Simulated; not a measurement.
# Sr2PdO3, PBE: a self-consistent calculation at fixed positions

Program: an electronic-structure code (development build), plane waves with its own PAW datasets. The cell is strained, with displaced atoms. It was generated, and needn't be a real material.

## Input

Lengths are in Å, energies in eV and positions fractional. Keys for the starting density, mixing and convergence are left out.

```yaml
crystal:
  lattice:
    - [0.002133, 3.532699, -0.008527]
    - [3.939134, 0.002389, 0.001565]
    - [1.968102, 1.782991, -6.35596]
  atoms:
    - { symbol: Sr, position: [0.343034, 0.360323, 0.289072] }
    - { symbol: Sr, position: [0.648762, 0.633604, 0.716662] }
    - { symbol: Pd, position: [0.003931, 0.985652, 0.003023] }
    - { symbol: O, position: [0.015098, 0.514107, 0.992808] }
    - { symbol: O, position: [0.160533, 0.151208, 0.6777] }
    - { symbol: O, position: [0.847769, 0.826449, 0.321269] }
kpoints:
  mp_grid: { grid: [5, 5, 3], shift: [0.5, 0.5, 0.0] }
magnetization:
  spin_polarized: false
scf:
  occupations: { method: fermi_dirac }
  lower_state_search: "off"
hamiltonian:
  pseudopotentials: { kind: paw }
  xc: pbe
basis:
  ecutwfc: 420
```

## Result

- Free energy: -15768.2253 eV per cell, -2628.0375 eV per atom (its zero depends on the PAW datasets)
- Energy extrapolated to zero smearing: -15768.2224 eV per cell
- Valence electrons: 56
- k-points at the start of the run: 38
- Spin: not polarised

Electrons near each atom are the smooth valence density's integral over a sphere (radii in Å: Sr 1.40, Pd 1.40, O 0.95). The spheres may overlap, only waves up to 11 Å⁻¹ are summed, and the values aren't ionic charges.

| Atom | Electrons |
|---|---|
| Sr 1 | 8.15 |
| Sr 2 | 8.16 |
| Pd 3 | 17.81 |
| O 4 | 5.78 |
| O 5 | 5.63 |
| O 6 | 5.64 |

Long-wave Fourier components of the smooth valence density, as the integral over the cell of the density times exp(-iG·r), in electrons:

| h k l | d, Å | Re | Im |
|---|---|---|---|
| 0 0 1 | 6.352 | 13.1 | 0.02 |
| 0 1 0 | 3.763 | 5.95 | 1.89 |
| 0 1 1 | 3.762 | 6.86 | 1.56 |
| 1 0 1 | 3.408 | 15.1 | -0.96 |
| 1 0 0 | 3.399 | 16.6 | -1.08 |
| 0 0 2 | 3.176 | 1.88 | 0.23 |
| 0 1 -1 | 2.885 | 5.91 | 1.53 |
| 0 1 2 | 2.883 | 6.26 | -0.25 |
| 1 0 2 | 2.719 | 13.5 | -0.59 |
| 1 0 -1 | 2.706 | 13.9 | -0.07 |
| 1 1 1 | 2.632 | 22.2 | 1.64 |
| 1 -1 0 | 2.628 | 22.0 | -1.88 |
| 1 1 2 | 2.434 | 0.76 | 0.42 |
| 1 -1 1 | 2.432 | 1.10 | -1.06 |

This state isn't known to be the ground state.
